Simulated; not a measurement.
# Ag3Ca3As3, PBE: a self-consistent calculation at fixed positions

Program: an electronic-structure code (development build), plane waves with its own PAW datasets. The cell is strained, with displaced atoms. It was generated, and needn't be a real material. It carries a charge of +1 e.

## Input

Lengths are in Å, energies in eV and positions fractional. Keys for the starting density, mixing and convergence are left out.

```yaml
crystal:
  lattice:
    - [7.402133, -0.096029, 0.042908]
    - [-3.78423, 6.280095, -0.246732]
    - [0.025433, -0.154185, 4.245181]
  atoms:
    - { symbol: Ag, position: [0.284902, 0.02172, 0.021642], spin: 0.1111 }
    - { symbol: Ag, position: [0.755193, 0.755855, 0.995872], spin: 0.1111 }
    - { symbol: Ag, position: [0.986325, 0.233126, 0.967873], spin: 0.1111 }
    - { symbol: Ca, position: [0.58374, 0.01309, 0.479354], spin: 0.1111 }
    - { symbol: Ca, position: [0.43072, 0.437018, 0.50479], spin: 0.1111 }
    - { symbol: Ca, position: [0.009068, 0.57927, 0.526067], spin: 0.1111 }
    - { symbol: As, position: [0.335411, 0.671933, 0.0098], spin: 0.1111 }
    - { symbol: As, position: [0.675371, 0.331024, 0.018112], spin: 0.1111 }
    - { symbol: As, position: [0.014191, 0.019605, 0.532985], spin: 0.1111 }
kpoints:
  mp_grid: { grid: [3, 3, 4], shift: [0.0, 0.5, 0.5] }
magnetization:
  spin_polarized: true
scf:
  occupations: { method: fermi_dirac, width: 0.0553 }
hamiltonian:
  pseudopotentials: { kind: paw }
  xc: pbe
basis:
  ecutwfc: 420
total_charge: 1.0
```

## Result

- Free energy: -42808.1876 eV per cell, -4756.4653 eV per atom (its zero depends on the PAW datasets)
- Energy extrapolated to zero smearing: -42808.1737 eV per cell
- Valence electrons: 131
- k-points at the start of the run: 18
- Spin: collinear, with every site's spin moment under 0.01 μB

Electrons near each atom are the smooth valence density's integral over a sphere (radii in Å: Ag 1.40, Ca 1.40, As 1.40). The spheres may overlap, only waves up to 11 Å⁻¹ are summed, and the values aren't ionic charges.

| Atom | Electrons |
|---|---|
| Ag 1 | 18.03 |
| Ag 2 | 17.97 |
| Ag 3 | 18.08 |
| Ca 4 | 8.46 |
| Ca 5 | 8.42 |
| Ca 6 | 8.41 |
| As 7 | 14.04 |
| As 8 | 14.09 |
| As 9 | 13.99 |

Long-wave Fourier components of the smooth valence density, as the integral over the cell of the density times exp(-iG·r), in electrons:

| h k l | d, Å | Re | Im |
|---|---|---|---|
| 1 -1 0 | 6.432 | 8.18 | 1.32 |
| 1 0 0 | 6.289 | 7.77 | 1.31 |
| 0 1 0 | 6.218 | 13.0 | -3.68 |
| 0 0 1 | 4.237 | 36.5 | 2.21 |
| 2 -1 0 | 3.700 | 11.7 | 20.1 |
| 1 -2 0 | 3.657 | 12.7 | -15.5 |
| 0 1 -1 | 3.625 | -2.09 | 0.24 |
| 1 -1 1 | 3.616 | -9.20 | 3.60 |
| 1 1 0 | 3.578 | 10.7 | -17.6 |
| 1 0 -1 | 3.560 | -4.29 | -5.24 |
| 1 0 1 | 3.470 | -6.56 | 10.7 |
| 1 -1 -1 | 3.465 | -0.16 | -4.23 |
| 0 1 1 | 3.389 | 0.83 | -0.34 |
| 2 -2 0 | 3.216 | 1.93 | 4.42 |

This state isn't known to be the ground state.
